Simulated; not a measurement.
# I2PbTe2S2, r2SCAN: a self-consistent calculation at fixed positions

Program: an electronic-structure code (development build), plane waves with its own PAW datasets. The cell is a known structure type with other elements put in, at an estimated volume. It was generated, and needn't be a real material.

## Input

Lengths are in Å, energies in eV and positions fractional. Keys for the starting density, mixing and convergence are left out.

```yaml
crystal:
  lattice:
    - [2.221795, 3.848257, 0.0]
    - [-2.221795, 3.848257, 0.0]
    - [0.0, -2.565505, 14.018275]
  atoms:
    - { symbol: I, position: [0.58139, 0.58139, 0.74417] }
    - { symbol: I, position: [0.41861, 0.41861, 0.25583] }
    - { symbol: Pb, position: [0.0, 0.0, 0.0] }
    - { symbol: Te, position: [0.87066, 0.87066, 0.61198] }
    - { symbol: Te, position: [0.12934, 0.12934, 0.38802] }
    - { symbol: S, position: [0.29134, 0.29134, 0.87402] }
    - { symbol: S, position: [0.70866, 0.70866, 0.12598] }
kpoints:
  mp_grid: { grid: [5, 5, 2], shift: [0.0, 0.0, 0.5] }
magnetization:
  spin_polarized: false
scf:
  occupations: { method: fermi_dirac }
  lower_state_search: "off"
hamiltonian:
  pseudopotentials: { kind: paw }
  xc: r2scan
basis:
  ecutwfc: 500
```

## Result

- Free energy: -42775.2350 eV per cell, -6110.7479 eV per atom (its zero depends on the PAW datasets)
- Energy extrapolated to zero smearing: -42775.1033 eV per cell
- Valence electrons: 92
- k-points at the start of the run: 15
- Spin: not polarised

Electrons near each atom are the smooth valence density's integral over a sphere (radii in Å: I 1.40, Pb 1.40, Te 1.40, S 1.32). The spheres may overlap, only waves up to 11 Å⁻¹ are summed, and the values aren't ionic charges.

| Atom | Electrons |
|---|---|
| I 1 | 14.88 |
| I 2 | 14.88 |
| Pb 3 | 11.75 |
| Te 4 | 13.83 |
| Te 5 | 13.83 |
| S 6 | 5.05 |
| S 7 | 5.05 |

Long-wave Fourier components of the smooth valence density, as its integral over the cell times exp(-iG·r), in electrons:

| h k l | d, Å | Re | Im |
|---|---|---|---|
| 0 0 1 | 14.018 | -3.25 | 0.00 |
| 0 0 2 | 7.009 | -13.5 | 0.00 |
| 0 0 3 | 4.673 | 19.7 | 0.00 |
| 0 1 0 | 3.832 | 1.72 | 0.00 |
| 1 0 0 | 3.832 | 1.72 | 0.00 |
| 1 1 -1 | 3.832 | 1.72 | 0.00 |
| 0 1 -1 | 3.785 | 14.0 | 0.00 |
| 1 0 -1 | 3.785 | 14.0 | 0.00 |
| 1 1 0 | 3.785 | 14.0 | 0.00 |
| 0 1 1 | 3.614 | -19.7 | 0.00 |
| 1 0 1 | 3.614 | -19.7 | 0.00 |
| 1 1 -2 | 3.614 | -19.7 | 0.00 |
| 0 0 4 | 3.505 | 4.43 | 0.00 |
| 0 1 -2 | 3.499 | 8.35 | 0.00 |

This state isn't known to be the ground state.
